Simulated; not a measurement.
# ErB2Ru3, PBE: a self-consistent calculation at fixed positions

Program: an electronic-structure code (development build), plane waves with its own PAW datasets. The cell is a known structure type with other elements put in, at an estimated volume. It was generated, and needn't be a real material.

## Input

Lengths are in Å, energies in eV and positions fractional. Keys for the starting density, mixing and convergence are left out.

```yaml
crystal:
  lattice:
    - [2.794342, 4.839939, 0.0]
    - [-2.794342, 4.839939, 0.0]
    - [0.0, 0.0, 3.077157]
  atoms:
    - { symbol: Er, position: [0.0, 0.0, 0.0] }
    - { symbol: B, position: [0.3333, 0.3334, 0.0] }
    - { symbol: B, position: [0.6666, 0.6667, 0.0] }
    - { symbol: Ru, position: [0.5, 0.5, 0.5] }
    - { symbol: Ru, position: [0.5, 0.0, 0.5] }
    - { symbol: Ru, position: [0.0, 0.5, 0.5] }
kpoints:
  mp_grid: { grid: [4, 4, 6], shift: [0.0, 0.0, 0.5] }
magnetization:
  spin_polarized: false
scf:
  occupations: { method: fermi_dirac, width: 0.0344 }
  lower_state_search: "off"
hamiltonian:
  pseudopotentials: { kind: paw }
  xc: pbe
basis:
  ecutwfc: 420
```

## Result

- Free energy: -30035.9097 eV per cell, -5005.9849 eV per atom (its zero depends on the PAW datasets)
- Energy extrapolated to zero smearing: -30035.8578 eV per cell
- Valence electrons: 76
- k-points at the start of the run: 21
- Spin: not polarised

Electrons near each atom are the smooth valence density's integral over a sphere (radii in Å: Er 1.40, B 1.15, Ru 1.40). The spheres may overlap, only waves up to 11 Å⁻¹ are summed, and the values aren't ionic charges.

| Atom | Electrons |
|---|---|
| Er 1 | 20.02 |
| B 2 | 3.02 |
| B 3 | 3.02 |
| Ru 4 | 15.35 |
| Ru 5 | 15.35 |
| Ru 6 | 15.35 |

Long-wave Fourier components of the smooth valence density, as its integral over the cell times exp(-iG·r), in electrons:

| h k l | d, Å | Re | Im |
|---|---|---|---|
| 0 1 0 | 4.840 | 3.05 | 0.00 |
| 1 0 0 | 4.840 | 3.05 | 0.00 |
| 1 1 0 | 4.840 | 3.05 | 0.00 |
| 0 0 1 | 3.077 | -11.9 | 0.00 |
| 1 -1 0 | 2.794 | 7.09 | 0.00 |
| 1 2 0 | 2.794 | 7.09 | 0.00 |
| 2 1 0 | 2.794 | 7.09 | 0.00 |
| 0 1 1 | 2.597 | 20.4 | 0.00 |
| 0 1 -1 | 2.597 | 20.4 | 0.00 |
| 1 0 1 | 2.597 | 20.4 | 0.00 |
| 1 0 -1 | 2.597 | 20.4 | 0.00 |
| 1 1 1 | 2.597 | 20.4 | 0.00 |
| 1 1 -1 | 2.597 | 20.4 | 0.00 |
| 0 2 0 | 2.420 | 34.2 | 0.00 |

This state isn't known to be the ground state.
